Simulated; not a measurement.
# EuCuGa3, PBE: a self-consistent calculation at fixed positions

Program: an electronic-structure code (development build), plane waves with its own PAW datasets. The cell is strained, with displaced atoms. It was generated, and needn't be a real material.

## Input

Lengths are in Å, energies in eV and positions fractional. Keys for the starting density, mixing and convergence are left out.

```yaml
crystal:
  lattice:
    - [-0.020324, 4.238081, 0.010543]
    - [4.227009, -0.020324, 0.00432]
    - [2.09792, 2.095647, -5.297399]
  atoms:
    - { symbol: Eu, position: [0.145469, 0.128795, 0.737888] }
    - { symbol: Cu, position: [0.537095, 0.523794, 0.952473] }
    - { symbol: Ga, position: [0.876029, 0.360477, 0.234743] }
    - { symbol: Ga, position: [0.389339, 0.85518, 0.239848] }
    - { symbol: Ga, position: [0.763799, 0.79104, 0.481071] }
kpoints:
  mp_grid: { grid: [5, 5, 4], shift: [0.0, 0.5, 0.0] }
magnetization:
  spin_polarized: false
scf:
  occupations: { method: fermi_dirac }
  lower_state_search: "off"
hamiltonian:
  pseudopotentials: { kind: paw }
  xc: pbe
basis:
  ecutwfc: 420
```

## Result

- Free energy: -26735.9611 eV per cell, -5347.1922 eV per atom (its zero depends on the PAW datasets)
- Energy extrapolated to zero smearing: -26735.5126 eV per cell
- Valence electrons: 75
- k-points at the start of the run: 51
- Spin: not polarised

Electrons near each atom are the smooth valence density's integral over a sphere (radii in Å: Eu 1.40, Cu 1.40, Ga 1.40). The spheres may overlap, only waves up to 11 Å⁻¹ are summed, and the values aren't ionic charges.

| Atom | Electrons |
|---|---|
| Eu 1 | 14.70 |
| Cu 2 | 18.64 |
| Ga 3 | 12.17 |
| Ga 4 | 12.14 |
| Ga 5 | 12.36 |

Long-wave Fourier components of the smooth valence density, as its integral over the cell times exp(-iG·r), in electrons:

| h k l | d, Å | Re | Im |
|---|---|---|---|
| 0 0 1 | 5.305 | 6.05 | -5.18 |
| 1 0 0 | 3.942 | -8.21 | 5.36 |
| 0 1 0 | 3.929 | -5.48 | 4.13 |
| 1 0 1 | 3.929 | -6.21 | -2.66 |
| 0 1 1 | 3.924 | -9.54 | -3.91 |
| 1 -1 0 | 3.007 | 15.0 | 2.18 |
| 1 1 1 | 2.978 | 14.8 | -6.51 |
| 1 0 -1 | 2.722 | -21.4 | -6.45 |
| 0 1 -1 | 2.715 | -22.8 | -7.89 |
| 0 1 2 | 2.710 | -19.4 | 8.06 |
| 1 0 2 | 2.709 | -19.5 | 8.78 |
| 0 0 2 | 2.652 | -5.50 | 5.74 |
| 1 -1 -1 | 2.618 | -1.22 | -30.0 |
| 1 -1 1 | 2.614 | 6.74 | 25.5 |

This state isn't known to be the ground state.
